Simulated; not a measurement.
# Ag2Mo2Se4, r2SCAN +U with spin-orbit coupling: a self-consistent calculation at fixed positions

Program: an electronic-structure code (development build), plane waves with its own PAW datasets. The cell is a known structure type with other elements put in, at an estimated volume. It was generated, and needn't be a real material.

## Input

Lengths are in Å, energies in eV and positions fractional. Keys for the starting density, mixing and convergence are left out.

```yaml
crystal:
  lattice:
    - [0.0, 6.525638, 0.0]
    - [-1.883793, 1.087606, 7.241162]
    - [1.883793, 1.087606, 7.241162]
  atoms:
    - { symbol: Ag, position: [0.426, 0.722, 0.722] }
    - { symbol: Ag, position: [0.926, 0.222, 0.222] }
    - { symbol: Mo, position: [0.0, 0.0, 0.0], spin: 2, spin_axis: [0.24915, 0.14385, 0.95772] }
    - { symbol: Mo, position: [0.5, 0.5, 0.5], spin: -2, spin_axis: [0.24915, 0.14385, 0.95772] }
    - { symbol: Se, position: [0.368, 0.896, 0.896] }
    - { symbol: Se, position: [0.868, 0.396, 0.396] }
    - { symbol: Se, position: [0.1375, 0.5875, 0.5875] }
    - { symbol: Se, position: [0.6375, 0.0875, 0.0875] }
kpoints:
  mp_grid: { grid: [3, 5, 5], shift: [0.5, 0.5, 0.5] }
magnetization:
  noncollinear: true
  spin_orbit: true
scf:
  occupations: { method: fermi_dirac, width: 0.1021 }
hamiltonian:
  pseudopotentials: { kind: paw_fr }
  xc: r2scan
  hubbard:
    projectors: all-electron-ortho-atomic
    sites: [{ species: Mo, l: d, u: 3.67, j: 0.65 }]
basis:
  ecutwfc: 500
```

## Result

- Free energy: -47013.5230 eV per cell, -5876.6904 eV per atom (its zero depends on the PAW datasets)
- Energy extrapolated to zero smearing: -47013.5230 eV per cell
- Valence electrons: 130
- k-points at the start of the run: 38
- Spin: spinor wavefunctions
- Total spin moment of the cell: about (0.0, 0.0, 0.0) μB

Electrons near each atom are the smooth valence density's integral over a sphere (radii in Å: Ag 1.40, Mo 1.40, Se 1.40). The spheres may overlap, only waves up to 11 Å⁻¹ are summed, and the values aren't ionic charges. The spin moments are the program's own, under a smooth weight round each atom that overlaps its neighbours', so an atom can show some of a neighbour's spin and they needn't add up to the total.

| Atom | Electrons | Spin moment (x, y, z), μB |
|---|---|---|
| Ag 1 | 17.90 | 0.00, 0.00, -0.01 |
| Ag 2 | 17.90 | 0.00, 0.00, 0.01 |
| Mo 3 | 12.60 | 0.47, 0.27, 1.81 |
| Mo 4 | 12.60 | -0.47, -0.27, -1.81 |
| Se 5 | 15.24 | -0.01, 0.00, -0.02 |
| Se 6 | 15.24 | 0.01, 0.00, 0.02 |
| Se 7 | 15.38 | 0.01, 0.00, 0.03 |
| Se 8 | 15.38 | -0.01, 0.00, -0.03 |

Eigenvalues of the Hubbard occupation matrices (spin and orbital together):

- Mo 3 4d: 0.09 0.09 0.10 0.40 0.42 0.43 0.45 0.97 0.97 0.98
- Mo 4 4d: 0.09 0.09 0.10 0.40 0.42 0.43 0.45 0.97 0.97 0.98

Long-wave Fourier components of the smooth valence density, as its integral over the cell times exp(-iG·r), in electrons:

| h k l | d, Å | Re | Im |
|---|---|---|---|
| 0 1 1 | 7.241 | 13.1 | -9.76 |
| 0 2 2 | 3.621 | 4.45 | 10.9 |
| 1 0 1 | 3.227 | 26.8 | -21.4 |
| 1 1 0 | 3.227 | 26.8 | -21.4 |
| 2 0 0 | 3.227 | 26.8 | 21.4 |
| 1 0 -1 | 3.125 | -34.8 | 28.0 |
| 1 -1 0 | 3.125 | -34.8 | 28.0 |
| 2 1 1 | 3.125 | -34.8 | -28.0 |
| 1 1 2 | 2.797 | 30.5 | 18.2 |
| 1 2 1 | 2.797 | 30.5 | 18.2 |
| 2 -1 -1 | 2.797 | 30.5 | -18.2 |
| 1 -1 -2 | 2.609 | -10.7 | -18.7 |
| 1 -2 -1 | 2.609 | -10.7 | -18.7 |
| 2 2 2 | 2.609 | -10.7 | 18.7 |

This state isn't known to be the ground state.
